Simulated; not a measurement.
# Bi4MnS6Se, PBE: a self-consistent calculation at fixed positions

Program: an electronic-structure code (development build), plane waves with its own PAW datasets. The cell is a crystal's, with a point defect. It was generated, and needn't be a real material.

## Input

Lengths are in Å, energies in eV and positions fractional. Keys for the starting density, mixing and convergence are left out.

```yaml
crystal:
  lattice:
    - [-0.013134, 3.945187, 0.168415]
    - [6.434764, -1.993959, -0.131331]
    - [3.082768, -0.495312, -11.138711]
  atoms:
    - { symbol: Bi, position: [0.127443, 0.249568, 0.07482] }
    - { symbol: Bi, position: [0.877907, 0.74959, 0.935731] }
    - { symbol: Bi, position: [0.319597, 0.64141, 0.34234] }
    - { symbol: Bi, position: [0.679343, 0.350655, 0.66264] }
    - { symbol: Mn, position: [0.007906, 0.003781, 0.504235], spin: 4.5 }
    - { symbol: S, position: [0.965982, 0.934086, 0.298602] }
    - { symbol: S, position: [0.017036, 0.05855, 0.698539] }
    - { symbol: S, position: [0.239278, 0.501052, 0.859913] }
    - { symbol: S, position: [0.74228, 0.482421, 0.140659] }
    - { symbol: S, position: [0.349611, 0.696762, 0.549783] }
    - { symbol: S, position: [0.654324, 0.301903, 0.448871] }
    - { symbol: Se, position: [0.496051, 0.993717, 0.00949] }
kpoints:
  mp_grid: { grid: [5, 3, 2], shift: [0.0, 0.5, 0.0] }
magnetization:
  spin_polarized: true
scf:
  occupations: { method: fermi_dirac }
hamiltonian:
  pseudopotentials: { kind: paw }
  xc: pbe
total_charge: -2
basis:
  ecutwfc: 420
```

## Result

- Free energy: -64349.1849 eV per cell, -5362.4321 eV per atom (its zero depends on the PAW datasets)
- Energy extrapolated to zero smearing: -64349.0757 eV per cell
- Valence electrons: 129
- k-points at the start of the run: 16
- Spin: collinear
- Total spin moment of the cell: about 4.3 μB

Electrons near each atom are the smooth valence density's integral over a sphere (radii in Å: Bi 1.40, Mn 1.40, S 1.32, Se 1.40). The spheres may overlap, only waves up to 11 Å⁻¹ are summed, and the values aren't ionic charges. The spin moments are the program's own, from other spheres that don't overlap.

| Atom | Electrons | Spin moment, μB |
|---|---|---|
| Bi 1 | 12.92 | -0.01 |
| Bi 2 | 12.90 | -0.01 |
| Bi 3 | 12.83 | 0.01 |
| Bi 4 | 12.81 | 0.00 |
| Mn 5 | 14.11 | 3.79 |
| S 6 | 5.42 | 0.02 |
| S 7 | 5.45 | 0.02 |
| S 8 | 5.37 | 0.00 |
| S 9 | 5.44 | 0.00 |
| S 10 | 5.39 | 0.03 |
| S 11 | 5.39 | 0.04 |
| Se 12 | 15.19 | 0.00 |

Long-wave Fourier components of the smooth valence density, as its integral over the cell times exp(-iG·r), in electrons:

| h k l | d, Å | Re | Im |
|---|---|---|---|
| 0 0 1 | 11.085 | 4.41 | -1.23 |
| 0 1 0 | 6.182 | 8.74 | -0.44 |
| 0 1 1 | 6.166 | 9.40 | 0.61 |
| 0 0 2 | 5.543 | 30.5 | -3.13 |
| 0 1 -1 | 4.862 | -2.96 | 1.00 |
| 0 1 2 | 4.838 | -5.94 | -1.19 |
| 1 0 0 | 3.767 | 7.71 | -0.71 |
| 1 -1 0 | 3.731 | 6.35 | 0.09 |
| 1 -1 -1 | 3.726 | -16.8 | -0.51 |
| 0 0 3 | 3.695 | 19.5 | -2.46 |
| 0 1 -2 | 3.658 | 48.6 | 4.40 |
| 0 1 3 | 3.642 | -21.4 | 1.83 |
| 1 0 1 | 3.568 | -17.3 | 1.27 |
| 1 0 -1 | 3.566 | 5.93 | -0.61 |

This state isn't known to be the ground state.
